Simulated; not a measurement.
# Cs2Gd2S4, r2SCAN: a self-consistent calculation at fixed positions

Program: an electronic-structure code (development build), plane waves with its own PAW datasets. The cell is strained, with displaced atoms. It was generated, and needn't be a real material.

## Input

Lengths are in Å, energies in eV and positions fractional. Keys for the starting density, mixing and convergence are left out.

```yaml
crystal:
  lattice:
    - [1.961631, 3.559748, -0.019272]
    - [-2.024919, 3.596288, -0.066501]
    - [0.183802, -0.192725, 16.659983]
  atoms:
    - { symbol: Cs, position: [0.350332, 0.324919, 0.249026] }
    - { symbol: Cs, position: [0.667747, 0.679669, 0.749119] }
    - { symbol: Gd, position: [0.014541, 0.014232, 0.004277] }
    - { symbol: Gd, position: [0.988956, 0.98208, 0.497623] }
    - { symbol: S, position: [0.33579, 0.340828, 0.60403] }
    - { symbol: S, position: [0.682282, 0.661923, 0.102104] }
    - { symbol: S, position: [0.353076, 0.307693, 0.894236] }
    - { symbol: S, position: [0.652778, 0.665166, 0.3982] }
kpoints:
  mp_grid: { grid: [5, 5, 1], shift: [0.5, 0.5, 0.5] }
magnetization:
  spin_polarized: false
scf:
  occupations: { method: methfessel_paxton, width: 0.2408 }
hamiltonian:
  pseudopotentials: { kind: paw }
  xc: r2scan
basis:
  ecutwfc: 500
```

## Result

- Free energy: -33686.3128 eV per cell, -4210.7891 eV per atom (its zero depends on the PAW datasets)
- Energy extrapolated to zero smearing: -33686.3134 eV per cell
- Valence electrons: 78
- k-points at the start of the run: 13
- Spin: not polarised

Electrons near each atom are the smooth valence density's integral over a sphere (radii in Å: Cs 1.40, Gd 1.40, S 1.32). The spheres may overlap, only waves up to 11 Å⁻¹ are summed, and the values aren't ionic charges.

| Atom | Electrons |
|---|---|
| Cs 1 | 6.72 |
| Cs 2 | 6.72 |
| Gd 3 | 15.65 |
| Gd 4 | 15.65 |
| S 5 | 5.30 |
| S 6 | 5.36 |
| S 7 | 5.28 |
| S 8 | 5.34 |

Long-wave Fourier components of the smooth valence density, as its integral over the cell times exp(-iG·r), in electrons:

| h k l | d, Å | Re | Im |
|---|---|---|---|
| 0 0 1 | 16.653 | -0.05 | -0.54 |
| 0 0 2 | 8.327 | 23.5 | -0.53 |
| 0 0 3 | 5.551 | -0.22 | -2.05 |
| 0 0 4 | 4.163 | 21.5 | -0.53 |
| 1 1 0 | 3.577 | 12.4 | 0.28 |
| 1 1 -1 | 3.514 | -0.17 | -3.15 |
| 0 1 0 | 3.508 | 13.3 | 0.12 |
| 1 1 1 | 3.481 | -1.04 | -5.13 |
| 1 0 0 | 3.456 | 11.9 | 0.26 |
| 0 1 -1 | 3.454 | 0.33 | -2.52 |
| 0 1 1 | 3.411 | 0.58 | -2.77 |
| 1 0 1 | 3.389 | 0.56 | -1.88 |
| 1 0 -1 | 3.378 | -0.16 | -1.04 |
| 0 0 5 | 3.331 | -0.04 | -2.93 |

A later search on this cell and these settings reached a state 2.6 meV per atom lower, so the state above isn't the ground state.
